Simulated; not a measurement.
# Y4Na4S8, PBE: a self-consistent calculation at fixed positions

Program: an electronic-structure code (development build), plane waves with its own PAW datasets. The cell is strained, with displaced atoms. It was generated, and needn't be a real material.

## Input

Lengths are in Å, energies in eV and positions fractional. Keys for the starting density, mixing and convergence are left out.

```yaml
crystal:
  lattice:
    - [8.18515, 0.189874, 0.022544]
    - [-3.928139, 6.866604, -0.01661]
    - [2.092542, 1.202572, 6.753165]
  atoms:
    - { symbol: "Y", position: [0.994265, 0.250453, 0.506972] }
    - { symbol: "Y", position: [0.997857, 0.746631, 0.508223] }
    - { symbol: "Y", position: [0.498093, 0.249503, 0.480025] }
    - { symbol: "Y", position: [0.500576, 0.735102, 0.509191] }
    - { symbol: Na, position: [0.003665, 0.009907, 0.992814] }
    - { symbol: Na, position: [0.984849, 0.48492, 0.008142] }
    - { symbol: Na, position: [0.495571, 0.999221, 0.00401] }
    - { symbol: Na, position: [0.503904, 0.506558, 0.003727] }
    - { symbol: S, position: [0.257855, 0.39086, 0.731977] }
    - { symbol: S, position: [0.262287, 0.879887, 0.750105] }
    - { symbol: S, position: [0.74204, 0.359086, 0.757973] }
    - { symbol: S, position: [0.753667, 0.892759, 0.729849] }
    - { symbol: S, position: [0.234219, 0.112535, 0.271436] }
    - { symbol: S, position: [0.237816, 0.599099, 0.273002] }
    - { symbol: S, position: [0.757911, 0.124274, 0.260429] }
    - { symbol: S, position: [0.725541, 0.610128, 0.282493] }
kpoints:
  mp_grid: { grid: [3, 3, 3], shift: [0.5, 0.0, 0.0] }
magnetization:
  spin_polarized: false
scf:
  occupations: { method: fermi_dirac }
  lower_state_search: "off"
hamiltonian:
  pseudopotentials: { kind: paw }
  xc: pbe
basis:
  ecutwfc: 420
```

## Result

- Free energy: -28585.8739 eV per cell, -1786.6171 eV per atom (its zero depends on the PAW datasets)
- Energy extrapolated to zero smearing: -28585.8739 eV per cell
- Valence electrons: 128
- k-points at the start of the run: 14
- Spin: not polarised

Electrons near each atom are the smooth valence density's integral over a sphere (radii in Å: Y 1.40, Na 1.40, S 1.32). The spheres may overlap, only waves up to 11 Å⁻¹ are summed, and the values aren't ionic charges.

| Atom | Electrons |
|---|---|
| Y 1 | 8.80 |
| Y 2 | 8.68 |
| Y 3 | 8.74 |
| Y 4 | 8.80 |
| Na 5 | 8.23 |
| Na 6 | 8.25 |
| Na 7 | 8.26 |
| Na 8 | 8.23 |
| S 9 | 5.38 |
| S 10 | 5.31 |
| S 11 | 5.32 |
| S 12 | 5.38 |
| S 13 | 5.36 |
| S 14 | 5.35 |
| S 15 | 5.34 |
| S 16 | 5.41 |

Long-wave Fourier components of the smooth valence density, as its integral over the cell times exp(-iG·r), in electrons:

| h k l | d, Å | Re | Im |
|---|---|---|---|
| 0 1 0 | 6.857 | -1.05 | -2.23 |
| 1 -1 0 | 6.806 | 0.41 | 1.96 |
| 1 0 0 | 6.774 | -0.48 | 0.90 |
| 0 0 1 | 6.748 | -7.06 | 0.01 |
| 1 0 1 | 5.878 | -0.09 | 1.03 |
| 0 1 1 | 5.272 | -0.44 | 0.15 |
| 1 -1 1 | 5.271 | -3.31 | -1.26 |
| 0 1 -1 | 4.451 | 2.87 | -2.88 |
| 1 -1 -1 | 4.423 | -0.60 | 0.16 |
| 1 0 -1 | 4.133 | -0.03 | -0.11 |
| 1 -2 0 | 3.955 | -0.35 | -3.04 |
| 1 1 1 | 3.940 | 0.28 | -2.11 |
| 1 1 0 | 3.937 | 2.21 | -2.45 |
| 2 -1 1 | 3.920 | 2.75 | 0.65 |

This state isn't known to be the ground state.
